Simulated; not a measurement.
# Na2Sn4As4, a composed functional: a self-consistent calculation at fixed positions

Program: an electronic-structure code (development build), plane waves with its own PAW datasets. The cell is strained, with displaced atoms. It was generated, and needn't be a real material.

## Input

Lengths are in Å, energies in eV and positions fractional. Keys for the starting density, mixing and convergence are left out.

```yaml
crystal:
  lattice:
    - [6.164208, 3.549505, -0.04192]
    - [-1.999992, 3.454685, -0.001479]
    - [2.00833, 1.152453, 9.023438]
  atoms:
    - { symbol: Na, position: [0.984792, 0.017145, 0.011344] }
    - { symbol: Na, position: [0.518322, 0.508267, 0.007691] }
    - { symbol: Sn, position: [0.274245, 0.509686, 0.639518] }
    - { symbol: Sn, position: [0.770934, 0.020518, 0.628299] }
    - { symbol: Sn, position: [0.217349, 0.976318, 0.37928] }
    - { symbol: Sn, position: [0.712558, 0.466547, 0.37173] }
    - { symbol: As, position: [0.090069, 0.492463, 0.219276] }
    - { symbol: As, position: [0.607139, 0.999123, 0.222664] }
    - { symbol: As, position: [0.401401, 0.978419, 0.786355] }
    - { symbol: As, position: [0.893622, 0.505402, 0.788793] }
kpoints:
  mp_grid: { grid: [3, 5, 2], shift: [0.0, 0.0, 0.5] }
magnetization:
  spin_polarized: false
scf:
  occupations: { method: gaussian, width: 0.1866 }
  lower_state_search: "off"
hamiltonian:
  pseudopotentials: { kind: paw }
  xc: { exchange: r2scan, correlation: pbesol }
basis:
  ecutwfc: 500
```

## Result

- Free energy: -46655.8945 eV per cell, -4665.5895 eV per atom (its zero depends on the PAW datasets)
- Energy extrapolated to zero smearing: -46655.8668 eV per cell
- Valence electrons: 134
- k-points at the start of the run: 15
- Spin: not polarised

Electrons near each atom are the smooth valence density's integral over a sphere (radii in Å: Na 1.40, Sn 1.40, As 1.40). The spheres may overlap, only waves up to 11 Å⁻¹ are summed, and the values aren't ionic charges.

| Atom | Electrons |
|---|---|
| Na 1 | 8.25 |
| Na 2 | 8.23 |
| Sn 3 | 12.17 |
| Sn 4 | 12.16 |
| Sn 5 | 12.11 |
| Sn 6 | 12.22 |
| As 7 | 14.07 |
| As 8 | 14.17 |
| As 9 | 14.12 |
| As 10 | 14.08 |

Long-wave Fourier components of the smooth valence density, as the integral over the cell of the density times exp(-iG·r), in electrons:

| h k l | d, Å | Re | Im |
|---|---|---|---|
| 0 0 1 | 9.037 | -6.79 | -0.29 |
| 1 0 0 | 6.900 | -0.12 | 3.44 |
| 1 0 1 | 6.267 | 2.36 | 0.46 |
| 1 0 -1 | 4.936 | -0.90 | 2.98 |
| 0 0 2 | 4.519 | -32.3 | 0.77 |
| 1 0 2 | 4.287 | 0.40 | -0.40 |
| 0 1 0 | 3.992 | -0.06 | -0.18 |
| 0 1 -1 | 3.652 | 1.12 | 1.31 |
| 0 1 1 | 3.650 | -3.67 | 0.25 |
| 2 0 1 | 3.521 | -10.7 | -0.25 |
| 1 -1 0 | 3.458 | -20.4 | 1.98 |
| 1 1 0 | 3.452 | -10.0 | -2.12 |
| 2 0 0 | 3.450 | -6.92 | -2.49 |
| 1 0 -2 | 3.419 | 0.18 | 1.51 |

This state isn't known to be the ground state.
